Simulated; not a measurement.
# HoP2Rh2, BLYP: a self-consistent calculation at fixed positions

Program: an electronic-structure code (development build), plane waves with its own PAW datasets. The cell is a known structure type with other elements put in, then strained and with its atoms displaced. It was generated, and needn't be a real material.

## Input

Lengths are in Å, energies in eV and positions fractional. Keys for the starting density, mixing and convergence are left out.

```yaml
crystal:
  lattice:
    - [0.016563, 4.158977, 0.01692]
    - [4.15336, 0.016563, 0.01052]
    - [2.072017, 2.06695, -5.109913]
  atoms:
    - { symbol: Ho, position: [0.993188, 0.003698, 0.993583] }
    - { symbol: P, position: [0.39161, 0.390103, 0.245845] }
    - { symbol: P, position: [0.642994, 0.603927, 0.736254] }
    - { symbol: Rh, position: [0.735153, 0.282479, 0.499689] }
    - { symbol: Rh, position: [0.262808, 0.71202, 0.486142] }
kpoints:
  mp_grid: { grid: [5, 5, 4], shift: [0.5, 0.0, 0.5] }
magnetization:
  spin_polarized: false
scf:
  occupations: { method: gaussian, width: 0.1012 }
  lower_state_search: "off"
hamiltonian:
  pseudopotentials: { kind: paw }
  xc: blyp
basis:
  ecutwfc: 420
```

## Result

- Free energy: -25696.7177 eV per cell, -5139.3435 eV per atom (its zero depends on the PAW datasets)
- Energy extrapolated to zero smearing: -25696.6475 eV per cell
- Valence electrons: 65
- k-points at the start of the run: 50
- Spin: not polarised

Electrons near each atom are the smooth valence density's integral over a sphere (radii in Å: Ho 1.40, P 1.39, Rh 1.40). The spheres may overlap, only waves up to 11 Å⁻¹ are summed, and the values aren't ionic charges.

| Atom | Electrons |
|---|---|
| Ho 1 | 18.91 |
| P 2 | 4.93 |
| P 3 | 4.94 |
| Rh 4 | 16.57 |
| Rh 5 | 16.55 |

Long-wave Fourier components of the smooth valence density, as its integral over the cell times exp(-iG·r), in electrons:

| h k l | d, Å | Re | Im |
|---|---|---|---|
| 0 0 1 | 5.123 | -11.3 | -0.58 |
| 1 0 0 | 3.864 | 9.67 | 1.08 |
| 0 1 0 | 3.856 | 5.83 | -0.55 |
| 1 0 1 | 3.843 | 13.0 | 1.57 |
| 0 1 1 | 3.842 | 19.2 | 0.43 |
| 1 1 1 | 2.950 | -4.01 | -0.75 |
| 1 -1 0 | 2.927 | -3.42 | 0.66 |
| 1 0 -1 | 2.650 | 16.8 | -0.37 |
| 0 1 -1 | 2.645 | 17.4 | -0.94 |
| 0 1 2 | 2.632 | 8.64 | 0.36 |
| 1 0 2 | 2.629 | 14.1 | 1.53 |
| 1 1 0 | 2.567 | 30.7 | 0.66 |
| 0 0 2 | 2.562 | 27.8 | 2.32 |
| 1 1 2 | 2.547 | 29.4 | 3.23 |

This state isn't known to be the ground state.
